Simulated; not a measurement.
# Ge2Al2CrP, PBE0: a self-consistent calculation at fixed positions

Program: an electronic-structure code (development build), plane waves with its own PAW datasets. The cell is a crystal's, with a point defect. It was generated, and needn't be a real material.

## Input

Lengths are in Å, energies in eV and positions fractional. Keys for the starting density, mixing and convergence are left out.

```yaml
crystal:
  lattice:
    - [2.104538, 3.689351, 0.024313]
    - [-2.129249, 3.703618, -0.036503]
    - [0.099256, -0.011486, 7.108338]
  atoms:
    - { symbol: Ge, position: [0.327995, 0.339998, 0.276164], spin: 0.0 }
    - { symbol: Ge, position: [0.652693, 0.662813, 0.730379], spin: 0.0 }
    - { symbol: Al, position: [0.340172, 0.32046, 0.641781], spin: 0.0 }
    - { symbol: Al, position: [0.651925, 0.689408, 0.356876], spin: 0.0 }
    - { symbol: Cr, position: [0.003271, 0.99678, 0.007088], spin: 3.0 }
    - { symbol: P, position: [0.021703, 0.912559, 0.627618], spin: 0.0 }
kpoints:
  mp_grid: { grid: [3, 3, 2], shift: [0, 0, 0] }
magnetization:
  spin_polarized: true
scf:
  occupations: { method: fermi_dirac }
hamiltonian:
  pseudopotentials: { kind: paw }
  xc: pbe0
total_charge: 1
basis:
  ecutwfc: 420
```

## Result

The hybrid ran on the mesh above. Its free energy and density were then corrected to a 5×5×3 mesh, by adding the change that a PBE run showed between the two meshes.

- Free energy: -13807.1917 eV per cell, -2301.1986 eV per atom (its zero depends on the PAW datasets)
- Valence electrons: 52
- k-points at the start of the run: 10
- Spin: collinear
- Total spin moment of the cell: about 4.0 μB

Electrons near each atom are the smooth valence density's integral over a sphere (radii in Å: Ge 1.40, Al 1.40, Cr 1.40, P 1.39). The spheres may overlap, only waves up to 11 Å⁻¹ are summed, and the values aren't ionic charges. The spin moments are the program's own, from other spheres that don't overlap.

| Atom | Electrons | Spin moment, μB |
|---|---|---|
| Ge 1 | 12.95 | -0.11 |
| Ge 2 | 13.13 | -0.05 |
| Al 3 | 2.48 | -0.01 |
| Al 4 | 2.03 | -0.02 |
| Cr 5 | 12.68 | 3.96 |
| P 6 | 4.74 | -0.06 |

Long-wave Fourier components of the smooth valence density, as its integral over the cell times exp(-iG·r), in electrons:

| h k l | d, Å | Re | Im |
|---|---|---|---|
| 0 0 1 | 7.106 | 3.43 | 2.40 |
| 1 1 0 | 3.696 | 2.24 | 0.59 |
| 0 1 0 | 3.684 | 0.57 | 1.63 |
| 1 0 0 | 3.663 | 0.73 | -1.32 |
| 0 0 2 | 3.553 | -10.4 | -2.44 |
| 0 1 -1 | 3.306 | 27.6 | -1.18 |
| 1 0 1 | 3.287 | -5.63 | 0.55 |
| 1 1 -1 | 3.284 | -6.14 | -2.88 |
| 1 1 1 | 3.275 | 26.8 | 0.95 |
| 0 1 1 | 3.236 | -6.36 | 0.74 |
| 1 0 -1 | 3.226 | 26.3 | 0.49 |
| 0 1 -2 | 2.591 | 12.7 | 1.90 |
| 1 0 2 | 2.580 | 21.0 | -1.79 |
| 1 1 -2 | 2.566 | 19.5 | 2.85 |

This state isn't known to be the ground state.
